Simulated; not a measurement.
# W2NiLi2O8, PBEsol +U: a self-consistent calculation at fixed positions

Program: an electronic-structure code (development build), plane waves with its own PAW datasets. The cell is a crystal's, with a point defect. It was generated, and needn't be a real material. It carries a charge of -1 e.

## Input

Lengths are in Å, energies in eV and positions fractional. Keys for the starting density, mixing and convergence are left out.

```yaml
crystal:
  lattice:
    - [4.750349, -0.007685, -0.002594]
    - [-2.338381, 4.92225, 0.003225]
    - [0.139739, 2.127468, 5.255922]
  atoms:
    - { symbol: W, position: [0.258448, 0.5371, 0.656303] }
    - { symbol: Ni, position: [0.740107, 0.457819, 0.346172] }
    - { symbol: Li, position: [0.033413, 0.062583, 0.258574] }
    - { symbol: Li, position: [0.988482, 0.936621, 0.739687] }
    - { symbol: O, position: [0.958638, 0.240352, 0.920862] }
    - { symbol: O, position: [0.050739, 0.757861, 0.069879] }
    - { symbol: O, position: [0.500685, 0.749083, 0.812968] }
    - { symbol: O, position: [0.501593, 0.260206, 0.193675] }
    - { symbol: O, position: [0.547702, 0.707836, 0.327815] }
    - { symbol: O, position: [0.461545, 0.267112, 0.685981] }
    - { symbol: O, position: [0.031619, 0.730238, 0.544352] }
    - { symbol: O, position: [0.960721, 0.289637, 0.457833] }
    - { symbol: W, position: [0.512943, 0.003438, 0.996911] }
kpoints:
  mp_grid: { grid: [4, 4, 4], shift: [0.0, 0.5, 0.5] }
magnetization:
  spin_polarized: true
scf:
  occupations: { method: fermi_dirac }
hamiltonian:
  pseudopotentials: { kind: paw }
  xc: pbesol
  hubbard:
    projectors: all-electron-ortho-atomic
    sites: [{ species: Ni, l: d, u_eff: 3.14 }]
total_charge: -1
basis:
  ecutwfc: 420
```

## Result

- Free energy: -31198.9743 eV per cell, -2399.9211 eV per atom (its zero depends on the PAW datasets)
- Energy extrapolated to zero smearing: -31198.8988 eV per cell
- Valence electrons: 101
- k-points at the start of the run: 32
- Spin: collinear
- Total spin moment of the cell: about -1.6 μB

Electrons near each atom are the smooth valence density's integral over a sphere (radii in Å: W 1.40, Ni 1.38, Li 1.40, O 0.95). The spheres may overlap, only waves up to 11 Å⁻¹ are summed, and the values aren't ionic charges. The spin moments are the program's own, from other spheres that don't overlap.

| Atom | Electrons | Spin moment, μB |
|---|---|---|
| W 1 | 14.18 | 0.00 |
| Ni 2 | 19.75 | -1.20 |
| Li 3 | 3.79 | 0.00 |
| Li 4 | 3.99 | 0.00 |
| O 5 | 5.97 | -0.01 |
| O 6 | 5.76 | -0.05 |
| O 7 | 5.94 | -0.01 |
| O 8 | 5.79 | -0.04 |
| O 9 | 5.81 | -0.02 |
| O 10 | 5.81 | -0.04 |
| O 11 | 5.82 | -0.02 |
| O 12 | 5.84 | -0.04 |
| W 13 | 13.19 | 0.01 |

Eigenvalues of the Hubbard occupation matrices (spin up; spin down):

- Ni 2 3d: 0.28 0.33 0.95 0.97 0.98; 0.88 0.95 0.98 0.98 0.99

Long-wave Fourier components of the smooth valence density, as the integral over the cell of the density times exp(-iG·r), in electrons:

| h k l | d, Å | Re | Im |
|---|---|---|---|
| 0 0 1 | 5.255 | -6.15 | -3.72 |
| 0 1 0 | 4.558 | -14.2 | -2.10 |
| 0 1 1 | 4.345 | 20.9 | 6.55 |
| 1 -1 0 | 4.217 | -11.8 | -6.10 |
| 1 0 0 | 4.206 | -6.82 | 6.41 |
| 1 0 1 | 3.647 | 11.7 | -3.05 |
| 1 -1 -1 | 3.567 | 14.4 | 3.87 |
| 1 -1 1 | 3.068 | -24.2 | 4.39 |
| 1 0 -1 | 3.012 | -25.2 | -4.23 |
| 0 1 -1 | 2.940 | 25.0 | -5.11 |
| 0 1 2 | 2.771 | 13.9 | -4.44 |
| 1 1 1 | 2.669 | -22.2 | 2.01 |
| 1 -2 -1 | 2.643 | -23.1 | 1.59 |
| 0 0 2 | 2.628 | -3.37 | 7.18 |

This state isn't known to be the ground state.
